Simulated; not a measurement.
# Ga4Sc, PBE: a self-consistent calculation at fixed positions

Program: an electronic-structure code (development build), plane waves with its own PAW datasets. The cell is a known structure type with other elements put in, at an estimated volume. It was generated, and needn't be a real material.

## Input

Lengths are in Å, energies in eV and positions fractional. Keys for the starting density, mixing and convergence are left out.

```yaml
crystal:
  lattice:
    - [0.0, 4.157482, 0.0]
    - [4.157482, 0.0, 0.0]
    - [2.078741, 2.078741, -5.508196]
  atoms:
    - { symbol: Ga, position: [0.381, 0.381, 0.238] }
    - { symbol: Ga, position: [0.619, 0.619, 0.762] }
    - { symbol: Sc, position: [0.0, 0.0, 0.0] }
    - { symbol: Ga, position: [0.75, 0.25, 0.5] }
    - { symbol: Ga, position: [0.25, 0.75, 0.5] }
kpoints:
  mp_grid: { grid: [5, 5, 3], shift: [0.0, 0.0, 0.5] }
magnetization:
  spin_polarized: false
scf:
  occupations: { method: fermi_dirac, width: 0.063 }
  lower_state_search: "off"
hamiltonian:
  pseudopotentials: { kind: paw }
  xc: pbe
basis:
  ecutwfc: 420
```

## Result

- Free energy: -17268.4940 eV per cell, -3453.6988 eV per atom (its zero depends on the PAW datasets)
- Energy extrapolated to zero smearing: -17268.4708 eV per cell
- Valence electrons: 63
- k-points at the start of the run: 24
- Spin: not polarised

Electrons near each atom are the smooth valence density's integral over a sphere (radii in Å: Ga 1.40, Sc 1.40). The spheres may overlap, only waves up to 11 Å⁻¹ are summed, and the values aren't ionic charges.

| Atom | Electrons |
|---|---|
| Ga 1 | 12.29 |
| Ga 2 | 12.29 |
| Sc 3 | 9.28 |
| Ga 4 | 12.21 |
| Ga 5 | 12.21 |

Long-wave Fourier components of the smooth valence density, as its integral over the cell times exp(-iG·r), in electrons:

| h k l | d, Å | Re | Im |
|---|---|---|---|
| 0 0 1 | 5.508 | -12.2 | 0.00 |
| 0 1 0 | 3.890 | -7.56 | 0.00 |
| 0 1 1 | 3.890 | -7.56 | 0.00 |
| 1 0 0 | 3.890 | -7.56 | 0.00 |
| 1 0 1 | 3.890 | -7.56 | 0.00 |
| 1 1 1 | 2.940 | 6.11 | 0.00 |
| 1 -1 0 | 2.940 | 6.10 | 0.00 |
| 0 0 2 | 2.754 | 5.97 | 0.00 |
| 0 1 2 | 2.752 | 16.6 | 0.00 |
| 0 1 -1 | 2.752 | 16.6 | 0.00 |
| 1 0 2 | 2.752 | 16.6 | 0.00 |
| 1 0 -1 | 2.752 | 16.6 | 0.00 |
| 1 1 0 | 2.594 | 23.4 | 0.00 |
| 1 1 2 | 2.594 | 23.4 | 0.00 |

This state isn't known to be the ground state.
